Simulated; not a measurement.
# Pd2LaSiAl2, PBE: a self-consistent calculation at fixed positions

Program: an electronic-structure code (development build), plane waves with its own PAW datasets. The cell is a crystal's, with a point defect. It was generated, and needn't be a real material.

## Input

Lengths are in Å, energies in eV and positions fractional. Keys for the starting density, mixing and convergence are left out.

```yaml
crystal:
  lattice:
    - [5.562379, -0.00674, -0.012572]
    - [-2.787026, 4.822027, 0.000433]
    - [-0.009647, -0.005186, 4.236401]
  atoms:
    - { symbol: Pd, position: [0.379598, 0.669239, 0.994] }
    - { symbol: Pd, position: [0.645233, 0.376552, 0.959534] }
    - { symbol: La, position: [0.010527, 0.983822, 0.95044] }
    - { symbol: Si, position: [0.545188, 0.99987, 0.501438] }
    - { symbol: Al, position: [0.530802, 0.530595, 0.488207] }
    - { symbol: Al, position: [0.982678, 0.536606, 0.46208] }
kpoints:
  mp_grid: { grid: [4, 4, 4], shift: [0.5, 0.5, 0.5] }
magnetization:
  spin_polarized: false
scf:
  occupations: { method: fermi_dirac }
  lower_state_search: "off"
hamiltonian:
  pseudopotentials: { kind: paw }
  xc: pbe
basis:
  ecutwfc: 420
```

## Result

- Free energy: -21910.4094 eV per cell, -3651.7349 eV per atom (its zero depends on the PAW datasets)
- Energy extrapolated to zero smearing: -21910.3637 eV per cell
- Valence electrons: 57
- k-points at the start of the run: 32
- Spin: not polarised

Electrons near each atom are the smooth valence density's integral over a sphere (radii in Å: Pd 1.40, La 1.40, Si 1.40, Al 1.40). The spheres may overlap, only waves up to 11 Å⁻¹ are summed, and the values aren't ionic charges.

| Atom | Electrons |
|---|---|
| Pd 1 | 17.45 |
| Pd 2 | 17.52 |
| La 3 | 8.23 |
| Si 4 | 3.24 |
| Al 5 | 2.49 |
| Al 6 | 2.14 |

Long-wave Fourier components of the smooth valence density, as its integral over the cell times exp(-iG·r), in electrons:

| h k l | d, Å | Re | Im |
|---|---|---|---|
| 1 -1 0 | 4.823 | -0.68 | -1.42 |
| 0 1 0 | 4.819 | -11.7 | 4.09 |
| 1 0 0 | 4.812 | -15.4 | 2.35 |
| 0 0 1 | 4.236 | 29.5 | 5.72 |
| 1 0 -1 | 3.188 | -8.68 | 1.09 |
| 1 -1 -1 | 3.187 | -1.90 | -1.67 |
| 0 1 -1 | 3.186 | -11.9 | 3.40 |
| 1 -1 1 | 3.179 | 3.67 | 0.22 |
| 0 1 1 | 3.178 | -8.60 | 1.64 |
| 1 0 1 | 3.172 | -12.7 | -0.89 |
| 1 -2 0 | 2.785 | 21.4 | 3.51 |
| 2 -1 0 | 2.781 | 21.9 | -1.53 |
| 1 1 0 | 2.779 | 23.7 | -4.56 |
| 2 -2 0 | 2.411 | -14.8 | -3.35 |

This state isn't known to be the ground state.
